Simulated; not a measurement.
# Cl3Al, B3LYP: a self-consistent calculation at fixed positions

Program: an electronic-structure code (development build), plane waves with its own PAW datasets. The cell is strained, with displaced atoms. It was generated, and needn't be a real material.

## Input

Lengths are in Å, energies in eV and positions fractional. Keys for the starting density, mixing and convergence are left out.

```yaml
crystal:
  lattice:
    - [3.501082, 0.029933, -0.014547]
    - [-1.724619, 3.015046, 0.01407]
    - [-0.035625, 0.01922, 8.503576]
  atoms:
    - { symbol: Cl, position: [0.966496, 0.058609, 0.981145] }
    - { symbol: Cl, position: [0.269567, 0.716783, 0.319851] }
    - { symbol: Cl, position: [0.606653, 0.328865, 0.671881] }
    - { symbol: Al, position: [0.078696, 0.979831, 0.477798] }
kpoints:
  mp_grid: { grid: [4, 4, 1], shift: [0, 0, 0] }
magnetization:
  spin_polarized: false
scf:
  occupations: { method: fermi_dirac, width: 0.0188 }
hamiltonian:
  pseudopotentials: { kind: paw }
  xc: b3lyp
basis:
  ecutwfc: 420
```

## Result

The hybrid ran on the mesh above. Its free energy and density were then corrected to a 6×6×2 mesh, by adding the change that a BLYP run showed between the two meshes.

- Free energy: -3796.9075 eV per cell, -949.2269 eV per atom (its zero depends on the PAW datasets)
- Valence electrons: 24
- k-points at the start of the run: 10
- Spin: not polarised

Electrons near each atom are the smooth valence density's integral over a sphere (radii in Å: Cl 1.28, Al 1.40). The spheres may overlap, only waves up to 11 Å⁻¹ are summed, and the values aren't ionic charges.

| Atom | Electrons |
|---|---|
| Cl 1 | 6.02 |
| Cl 2 | 6.37 |
| Cl 3 | 6.17 |
| Al 4 | 2.48 |

Long-wave Fourier components of the smooth valence density, as the integral over the cell of the density times exp(-iG·r), in electrons:

| h k l | d, Å | Re | Im |
|---|---|---|---|
| 0 0 1 | 8.503 | -1.41 | 0.35 |
| 0 0 2 | 4.252 | 0.32 | 1.15 |
| 1 0 0 | 3.054 | 0.64 | -0.82 |
| 0 1 0 | 3.030 | 1.40 | -0.84 |
| 1 -1 0 | 3.009 | -0.65 | -0.64 |
| 1 0 -1 | 2.879 | 9.08 | 2.91 |
| 1 0 1 | 2.870 | -0.53 | -0.31 |
| 0 1 1 | 2.858 | 9.23 | -1.69 |
| 0 1 -1 | 2.850 | -1.80 | -0.78 |
| 1 -1 -1 | 2.845 | 0.70 | 0.45 |
| 0 0 3 | 2.834 | 8.98 | 1.42 |
| 1 -1 1 | 2.828 | 7.41 | 5.61 |
| 1 0 -2 | 2.486 | 0.34 | -0.93 |
| 1 0 2 | 2.474 | 6.84 | 3.21 |

This state isn't known to be the ground state.
